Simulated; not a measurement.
# Br8Zn4, PBE: a self-consistent calculation at fixed positions

Program: an electronic-structure code (development build), plane waves with its own PAW datasets. The cell is disordered. It was generated, and needn't be a real material.

## Input

Lengths are in Å, energies in eV and positions fractional. Keys for the starting density, mixing and convergence are left out.

```yaml
crystal:
  lattice:
    - [7.525417, 0.223934, -0.07977]
    - [1.53403, 6.335051, -0.130381]
    - [1.467633, -0.455395, 7.870158]
  atoms:
    - { symbol: Br, position: [0.32146, 0.956376, 0.878168] }
    - { symbol: Br, position: [0.950308, 0.808827, 0.600022] }
    - { symbol: Br, position: [0.437901, 0.419264, 0.770472] }
    - { symbol: Br, position: [0.282564, 0.360322, 0.43198] }
    - { symbol: Zn, position: [0.69821, 0.053165, 0.94812] }
    - { symbol: Zn, position: [0.658068, 0.550908, 0.045574] }
    - { symbol: Zn, position: [0.26487, 0.80968, 0.276682] }
    - { symbol: Zn, position: [0.667046, 0.580383, 0.444915] }
    - { symbol: Br, position: [0.989319, 0.27244, 0.738162] }
    - { symbol: Br, position: [0.694545, 0.044543, 0.347347] }
    - { symbol: Br, position: [0.013916, 0.259096, 0.193241] }
    - { symbol: Br, position: [0.047886, 0.670988, 0.001385] }
kpoints:
  mp_grid: { grid: [3, 3, 3], shift: [0.0, 0.5, 0.5] }
magnetization:
  spin_polarized: false
scf:
  occupations: { method: fermi_dirac }
  lower_state_search: "off"
hamiltonian:
  pseudopotentials: { kind: paw }
  xc: pbe
basis:
  ecutwfc: 420
```

## Result

- Free energy: -35538.6852 eV per cell, -2961.5571 eV per atom (its zero depends on the PAW datasets)
- Energy extrapolated to zero smearing: -35538.5012 eV per cell
- Valence electrons: 104
- k-points at the start of the run: 14
- Spin: not polarised

Electrons near each atom are the smooth valence density's integral over a sphere (radii in Å: Br 1.40, Zn 1.40). The spheres may overlap, only waves up to 11 Å⁻¹ are summed, and the values aren't ionic charges.

| Atom | Electrons |
|---|---|
| Br 1 | 5.86 |
| Br 2 | 5.86 |
| Br 3 | 5.87 |
| Br 4 | 5.85 |
| Zn 5 | 10.58 |
| Zn 6 | 10.68 |
| Zn 7 | 10.60 |
| Zn 8 | 10.58 |
| Br 9 | 5.86 |
| Br 10 | 5.86 |
| Br 11 | 5.87 |
| Br 12 | 5.87 |

Long-wave Fourier components of the smooth valence density, as its integral over the cell times exp(-iG·r), in electrons:

| h k l | d, Å | Re | Im |
|---|---|---|---|
| 0 0 1 | 7.875 | 7.86 | -7.56 |
| 1 0 0 | 7.135 | -3.98 | 10.2 |
| 0 1 0 | 6.267 | -4.96 | 6.76 |
| 1 0 1 | 5.857 | -3.58 | 7.90 |
| 1 1 0 | 5.517 | 9.01 | -6.34 |
| 0 1 -1 | 5.109 | -2.54 | -4.11 |
| 1 0 -1 | 4.857 | 0.97 | 3.95 |
| 0 1 1 | 4.721 | 15.8 | 0.16 |
| 1 1 1 | 4.681 | -8.88 | -4.52 |
| 1 1 -1 | 4.372 | 13.1 | 5.93 |
| 1 -1 0 | 4.176 | 2.20 | -1.98 |
| 1 -1 1 | 3.966 | -13.1 | 6.62 |
| 0 0 2 | 3.938 | 9.23 | 14.5 |
| 1 0 2 | 3.755 | -6.65 | 11.4 |

This state isn't known to be the ground state.
